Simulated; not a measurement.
# H3MgKErPd3, PBE: a self-consistent calculation at fixed positions

Program: an electronic-structure code (development build), plane waves with its own PAW datasets. The cell is a stack of two films. It was generated, and needn't be a real material.

## Input

Lengths are in Å, energies in eV and positions fractional. Keys for the starting density, mixing and convergence are left out.

```yaml
crystal:
  lattice:
    - [4.055374, 0.025602, -0.108335]
    - [0.025602, 4.009172, -0.055953]
    - [-0.242817, -0.125411, 9.242358]
  atoms:
    - { symbol: H, position: [0.314603, 0.330867, 0.110612] }
    - { symbol: H, position: [0.818929, 0.317922, 0.326129] }
    - { symbol: H, position: [0.339397, 0.825803, 0.341144] }
    - { symbol: Mg, position: [0.334217, 0.327188, 0.331856] }
    - { symbol: K, position: [0.81463, 0.832358, 0.109435] }
    - { symbol: Er, position: [0.748077, 0.964621, 0.838509] }
    - { symbol: Pd, position: [0.24586, 0.441497, 0.84273] }
    - { symbol: Pd, position: [0.755146, 0.435801, 0.615359] }
    - { symbol: Pd, position: [0.260679, 0.935253, 0.619146] }
kpoints:
  mp_grid: { grid: [5, 5, 2], shift: [0.0, 0.5, 0.5] }
magnetization:
  spin_polarized: false
scf:
  occupations: { method: fermi_dirac }
  lower_state_search: "off"
hamiltonian:
  pseudopotentials: { kind: paw }
  xc: pbe
basis:
  ecutwfc: 420
```

## Result

- Free energy: -36514.2426 eV per cell, -4057.1381 eV per atom (its zero depends on the PAW datasets)
- Energy extrapolated to zero smearing: -36513.9259 eV per cell
- Valence electrons: 98
- k-points at the start of the run: 25
- Spin: not polarised

Electrons near each atom are the smooth valence density's integral over a sphere (radii in Å: H 0.66, Mg 1.40, K 1.40, Er 1.40, Pd 1.40). The spheres may overlap, only waves up to 11 Å⁻¹ are summed, and the values aren't ionic charges.

| Atom | Electrons |
|---|---|
| H 1 | 0.59 |
| H 2 | 0.63 |
| H 3 | 0.63 |
| Mg 4 | 8.89 |
| K 5 | 7.93 |
| Er 6 | 20.21 |
| Pd 7 | 17.29 |
| Pd 8 | 17.19 |
| Pd 9 | 17.20 |

Long-wave Fourier components of the smooth valence density, as its integral over the cell times exp(-iG·r), in electrons:

| h k l | d, Å | Re | Im |
|---|---|---|---|
| 0 0 1 | 9.230 | -3.53 | 39.2 |
| 0 0 2 | 4.615 | -14.8 | 1.44 |
| 1 0 0 | 4.051 | -2.31 | 1.17 |
| 0 1 0 | 4.008 | 2.48 | -3.60 |
| 1 0 -1 | 3.784 | 9.23 | 5.98 |
| 0 1 -1 | 3.713 | 7.72 | 1.19 |
| 0 1 1 | 3.640 | 2.98 | 10.8 |
| 1 0 1 | 3.639 | -1.26 | 9.76 |
| 1 0 -2 | 3.127 | -4.73 | 6.91 |
| 0 0 3 | 3.077 | -6.31 | 17.6 |
| 0 1 -2 | 3.067 | -10.4 | 6.35 |
| 0 1 2 | 2.986 | 9.54 | 2.05 |
| 1 0 2 | 2.968 | 8.71 | -1.73 |
| 1 1 0 | 2.866 | -5.92 | 12.1 |

This state isn't known to be the ground state.
